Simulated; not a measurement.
# K2SnCl6, PBEsol with spin-orbit coupling: a self-consistent calculation at fixed positions

Program: an electronic-structure code (development build), plane waves with its own PAW datasets. The cell is strained, with displaced atoms. It was generated, and needn't be a real material.

## Input

Lengths are in Å, energies in eV and positions fractional. Keys for the starting density, mixing and convergence are left out.

```yaml
crystal:
  lattice:
    - [0.044049, 4.886318, 5.004986]
    - [5.132574, -0.12978, 5.178816]
    - [4.95543, 4.883003, 0.047364]
  atoms:
    - { symbol: K, position: [0.249023, 0.249496, 0.244794] }
    - { symbol: K, position: [0.730229, 0.735151, 0.757184] }
    - { symbol: Sn, position: [0.996958, 0.995718, 0.020556] }
    - { symbol: Cl, position: [0.756998, 0.250238, 0.24794] }
    - { symbol: Cl, position: [0.249153, 0.767546, 0.241629] }
    - { symbol: Cl, position: [0.237608, 0.751185, 0.734645] }
    - { symbol: Cl, position: [0.731244, 0.285535, 0.747171] }
    - { symbol: Cl, position: [0.25574, 0.25934, 0.728156] }
    - { symbol: Cl, position: [0.753649, 0.766917, 0.252812] }
kpoints:
  mp_grid: { grid: [3, 3, 3], shift: [0.0, 0.0, 0.5] }
magnetization:
  noncollinear: true
  spin_orbit: true
scf:
  occupations: { method: methfessel_paxton, width: 0.0124 }
hamiltonian:
  pseudopotentials: { kind: paw_fr }
  xc: pbesol
basis:
  ecutwfc: 420
```

## Result

- Free energy: -15361.4385 eV per cell, -1706.8265 eV per atom (its zero depends on the PAW datasets)
- Energy extrapolated to zero smearing: -15361.4385 eV per cell
- Valence electrons: 74
- k-points at the start of the run: 14
- Spin: spinor wavefunctions, with every site's spin moment under 0.01 μB

Electrons near each atom are the smooth valence density's integral over a sphere (radii in Å: K 1.40, Sn 1.40, Cl 1.28). The spheres may overlap, only waves up to 11 Å⁻¹ are summed, and the values aren't ionic charges.

| Atom | Electrons |
|---|---|
| K 1 | 7.78 |
| K 2 | 7.78 |
| Sn 3 | 12.20 |
| Cl 4 | 6.19 |
| Cl 5 | 6.22 |
| Cl 6 | 6.14 |
| Cl 7 | 6.14 |
| Cl 8 | 6.14 |
| Cl 9 | 6.21 |

Long-wave Fourier components of the smooth valence density, as its integral over the cell times exp(-iG·r), in electrons:

| h k l | d, Å | Re | Im |
|---|---|---|---|
| 0 1 0 | 5.972 | 10.7 | 0.26 |
| 1 1 1 | 5.768 | 12.6 | -0.95 |
| 1 0 0 | 5.706 | 10.6 | 0.12 |
| 0 0 1 | 5.699 | 10.8 | -1.36 |
| 1 1 0 | 5.063 | 8.27 | -0.85 |
| 0 1 1 | 5.017 | 7.85 | -3.97 |
| 1 0 1 | 4.947 | 7.92 | -1.97 |
| 1 2 1 | 3.644 | 11.7 | -0.13 |
| 0 1 -1 | 3.583 | 12.0 | 4.57 |
| 1 -1 0 | 3.569 | 12.2 | -1.58 |
| 2 1 1 | 3.496 | 11.5 | 2.82 |
| 1 0 -1 | 3.489 | 11.6 | 3.45 |
| 1 1 2 | 3.478 | 11.5 | -1.44 |
| 1 2 0 | 3.110 | 8.66 | 1.03 |

This state isn't known to be the ground state.
